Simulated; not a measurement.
# Te2Rb3O6, PBE: a self-consistent calculation at fixed positions

Program: an electronic-structure code (development build), plane waves with its own PAW datasets. The cell is a crystal's, with a point defect. It was generated, and needn't be a real material.

## Input

Lengths are in Å, energies in eV and positions fractional. Keys for the starting density, mixing and convergence are left out.

```yaml
crystal:
  lattice:
    - [-0.018554, 6.580203, -0.03755]
    - [5.676934, -3.306193, 0.006719]
    - [0.016068, 0.043403, -7.509459]
  atoms:
    - { symbol: Te, position: [0.371428, 0.653134, 0.631926] }
    - { symbol: Te, position: [0.657538, 0.318441, 0.349133] }
    - { symbol: Rb, position: [0.322824, 0.708431, 0.173288] }
    - { symbol: O, position: [0.746915, 0.530873, 0.518696] }
    - { symbol: O, position: [0.251413, 0.483589, 0.469667] }
    - { symbol: Rb, position: [0.963041, 0.975057, 0.535152] }
    - { symbol: Rb, position: [0.981835, 0.985219, 0.007642] }
    - { symbol: O, position: [0.215133, 0.837942, 0.802717] }
    - { symbol: O, position: [0.382473, 0.157581, 0.247676] }
    - { symbol: O, position: [0.786578, 0.187857, 0.237139] }
    - { symbol: O, position: [0.668002, 0.812258, 0.807778] }
kpoints:
  mp_grid: { grid: [3, 3, 3], shift: [0.0, 0.5, 0.5] }
magnetization:
  spin_polarized: false
scf:
  occupations: { method: fermi_dirac }
  lower_state_search: "off"
hamiltonian:
  pseudopotentials: { kind: paw }
  xc: pbe
basis:
  ecutwfc: 420
```

## Result

- Free energy: -27155.3251 eV per cell, -2468.6659 eV per atom (its zero depends on the PAW datasets)
- Energy extrapolated to zero smearing: -27155.2010 eV per cell
- Valence electrons: 95
- k-points at the start of the run: 14
- Spin: not polarised

Electrons near each atom are the smooth valence density's integral over a sphere (radii in Å: Te 1.40, Rb 1.40, O 0.95). The spheres may overlap, only waves up to 11 Å⁻¹ are summed, and the values aren't ionic charges.

| Atom | Electrons |
|---|---|
| Te 1 | 15.17 |
| Te 2 | 15.82 |
| Rb 3 | 7.48 |
| O 4 | 5.71 |
| O 5 | 6.02 |
| Rb 6 | 7.52 |
| Rb 7 | 7.54 |
| O 8 | 5.40 |
| O 9 | 5.75 |
| O 10 | 5.81 |
| O 11 | 5.52 |

Long-wave Fourier components of the smooth valence density, as its integral over the cell times exp(-iG·r), in electrons:

| h k l | d, Å | Re | Im |
|---|---|---|---|
| 0 0 1 | 7.509 | -21.0 | -7.35 |
| 1 -1 0 | 5.705 | -3.50 | 5.25 |
| 1 0 0 | 5.676 | -10.4 | -1.25 |
| 0 1 0 | 5.668 | -1.62 | 8.01 |
| 1 -1 1 | 4.560 | -13.2 | 11.3 |
| 1 0 1 | 4.555 | 17.8 | 1.03 |
| 0 1 1 | 4.533 | -10.7 | 5.82 |
| 1 -1 -1 | 4.526 | 15.4 | -11.6 |
| 0 1 -1 | 4.514 | 49.5 | 2.93 |
| 1 0 -1 | 4.502 | -1.82 | -6.77 |
| 0 0 2 | 3.755 | -5.70 | -1.30 |
| 2 -1 0 | 3.290 | 25.1 | 2.37 |
| 1 -2 0 | 3.285 | 29.4 | -8.09 |
| 1 1 0 | 3.268 | 31.3 | 1.51 |

This state isn't known to be the ground state.
